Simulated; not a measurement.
# Hg2Os2, PBE: a self-consistent calculation at fixed positions

Program: an electronic-structure code (development build), plane waves with its own PAW datasets. The cell is a known structure type with other elements put in, at an estimated volume. It was generated, and needn't be a real material.

## Input

Lengths are in Å, energies in eV and positions fractional. Keys for the starting density, mixing and convergence are left out.

```yaml
crystal:
  lattice:
    - [4.20125444, 0.0, 0.0]
    - [0.0, 4.20125444, 0.0]
    - [0.0, 0.0, 3.64565782]
  atoms:
    - { symbol: Hg, position: [0.0, 0.0, 0.0] }
    - { symbol: Os, position: [0.0, 0.5, 0.5], spin: 2, spin_axis: [1.0, 0.0, 0.0] }
    - { symbol: Os, position: [0.5, 0.0, 0.5], spin: 2, spin_axis: [1.0, 0.0, 0.0] }
    - { symbol: Hg, position: [0.5, 0.5, 0.0] }
kpoints:
  mp_grid: { grid: [4, 4, 5], shift: [0.5, 0.5, 0.0] }
magnetization:
  noncollinear: true
  spin_orbit: false
  spin_spiral: { q: [0.125, 0.0, 0.0] }
scf:
  occupations: { method: gaussian, width: 0.0172 }
hamiltonian:
  pseudopotentials: { kind: paw }
  xc: pbe
basis:
  ecutwfc: 420
```

## Result

- Free energy: -50390.8007 eV per cell, -12597.7002 eV per atom (its zero depends on the PAW datasets)
- Energy extrapolated to zero smearing: -50390.8001 eV per cell
- Valence electrons: 72
- k-points at the start of the run: 12
- Spin: spinor wavefunctions

Electrons near each atom are the smooth valence density's integral over a sphere (radii in Å: Hg 1.40, Os 1.40). The spheres may overlap, only waves up to 11 Å⁻¹ are summed, and the values aren't ionic charges. The spin moments are the program's own, under a smooth weight round each atom that overlaps its neighbours', so an atom can show some of a neighbour's spin and they needn't add up to the total. Each is in the spiral's frame at its atom.

| Atom | Electrons | Spin moment (x, y, z), μB |
|---|---|---|
| Hg 1 | 18.97 | 0.06, 0.00, 0.00 |
| Os 2 | 14.78 | 0.63, 0.00, 0.00 |
| Os 3 | 14.78 | 0.63, 0.00, 0.00 |
| Hg 4 | 18.97 | 0.06, 0.00, 0.00 |

Long-wave Fourier components of the smooth valence density, as its integral over the cell times exp(-iG·r), in electrons:

| h k l | d, Å | Re | Im |
|---|---|---|---|
| 0 0 1 | 3.646 | 7.08 | 0.00 |
| 1 1 0 | 2.971 | 6.75 | 0.00 |
| 1 -1 0 | 2.971 | 6.75 | 0.00 |
| 1 1 1 | 2.303 | 31.8 | 0.00 |
| 1 1 -1 | 2.303 | 31.8 | 0.00 |
| 1 -1 1 | 2.303 | 31.8 | 0.00 |
| 1 -1 -1 | 2.303 | 31.8 | 0.00 |
| 0 2 0 | 2.101 | 27.8 | 0.00 |
| 2 0 0 | 2.101 | 27.8 | 0.00 |
| 0 0 2 | 1.823 | 21.7 | 0.00 |
| 0 2 1 | 1.820 | 4.67 | 0.00 |
| 0 2 -1 | 1.820 | 4.67 | 0.00 |
| 2 0 1 | 1.820 | 4.68 | 0.00 |
| 2 0 -1 | 1.820 | 4.68 | 0.00 |

This state isn't known to be the ground state.
